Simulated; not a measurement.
# S4Cs2Co2, r2SCAN +U: a self-consistent calculation at fixed positions

Program: an electronic-structure code (development build), plane waves with its own PAW datasets. The cell is a known structure type with other elements put in, at an estimated volume. It was generated, and needn't be a real material.

## Input

Lengths are in Å, energies in eV and positions fractional. Keys for the starting density, mixing and convergence are left out.

```yaml
crystal:
  lattice:
    - [0.0, 0.0, 5.48483071]
    - [7.21528439, 0.0, 0.0]
    - [3.60764219, 6.03128928, -2.74241535]
  atoms:
    - { symbol: S, position: [0.0, 0.244, 0.0] }
    - { symbol: S, position: [0.0, 0.756, 0.0] }
    - { symbol: Cs, position: [0.329, 0.671, 0.658] }
    - { symbol: Cs, position: [0.671, 0.329, 0.342] }
    - { symbol: Co, position: [0.242, 0.0, 0.0], spin: 3.0 }
    - { symbol: Co, position: [0.758, 0.0, 0.0], spin: -3.0 }
    - { symbol: S, position: [0.651, 0.849, 0.302] }
    - { symbol: S, position: [0.349, 0.151, 0.698] }
kpoints:
  mp_grid: { grid: [4, 3, 3], shift: [0.5, 0.0, 0.5] }
magnetization:
  spin_polarized: true
scf:
  occupations: { method: fermi_dirac }
hamiltonian:
  pseudopotentials: { kind: paw }
  xc: r2scan
  hubbard:
    projectors: all-electron-ortho-atomic
    sites: [{ species: Co, l: d, u_eff: 3.93 }]
basis:
  ecutwfc: 500
```

## Result

- Free energy: -25261.2808 eV per cell, -3157.6601 eV per atom (its zero depends on the PAW datasets)
- Energy extrapolated to zero smearing: -25261.2543 eV per cell
- Valence electrons: 76
- k-points at the start of the run: 12
- Spin: collinear
- Total spin moment of the cell: about 0.0 μB

Electrons near each atom are the smooth valence density's integral over a sphere (radii in Å: S 1.32, Cs 1.40, Co 1.39). The spheres may overlap, only waves up to 11 Å⁻¹ are summed, and the values aren't ionic charges. The spin moments are the program's own, from other spheres that don't overlap.

| Atom | Electrons | Spin moment, μB |
|---|---|---|
| S 1 | 5.38 | 0.00 |
| S 2 | 5.38 | 0.00 |
| Cs 3 | 6.68 | 0.00 |
| Cs 4 | 6.68 | 0.00 |
| Co 5 | 16.67 | 2.48 |
| Co 6 | 16.67 | -2.48 |
| S 7 | 5.33 | 0.00 |
| S 8 | 5.33 | 0.00 |

Long-wave Fourier components of the smooth valence density, as its integral over the cell times exp(-iG·r), in electrons:

| h k l | d, Å | Re | Im |
|---|---|---|---|
| 0 1 1 | 6.192 | 31.0 | 0.00 |
| 0 1 0 | 6.192 | 31.0 | 0.00 |
| 0 0 1 | 6.031 | 30.4 | 0.00 |
| 1 0 -1 | 4.993 | -0.17 | 0.00 |
| 1 0 0 | 4.993 | -0.17 | 0.00 |
| 1 1 0 | 4.367 | 3.58 | 0.00 |
| 1 -1 -1 | 4.367 | 3.58 | 0.00 |
| 0 2 1 | 3.608 | 35.0 | 0.00 |
| 1 -1 -2 | 3.537 | -0.54 | 0.00 |
| 1 1 1 | 3.537 | -0.54 | 0.00 |
| 1 1 -1 | 3.537 | -0.54 | 0.00 |
| 1 -1 0 | 3.537 | -0.54 | 0.00 |
| 0 1 2 | 3.512 | 28.4 | 0.00 |
| 0 1 -1 | 3.512 | 28.4 | 0.00 |

A later search on this cell and these settings reached a state 3.9 meV per atom lower, so the state above isn't the ground state.
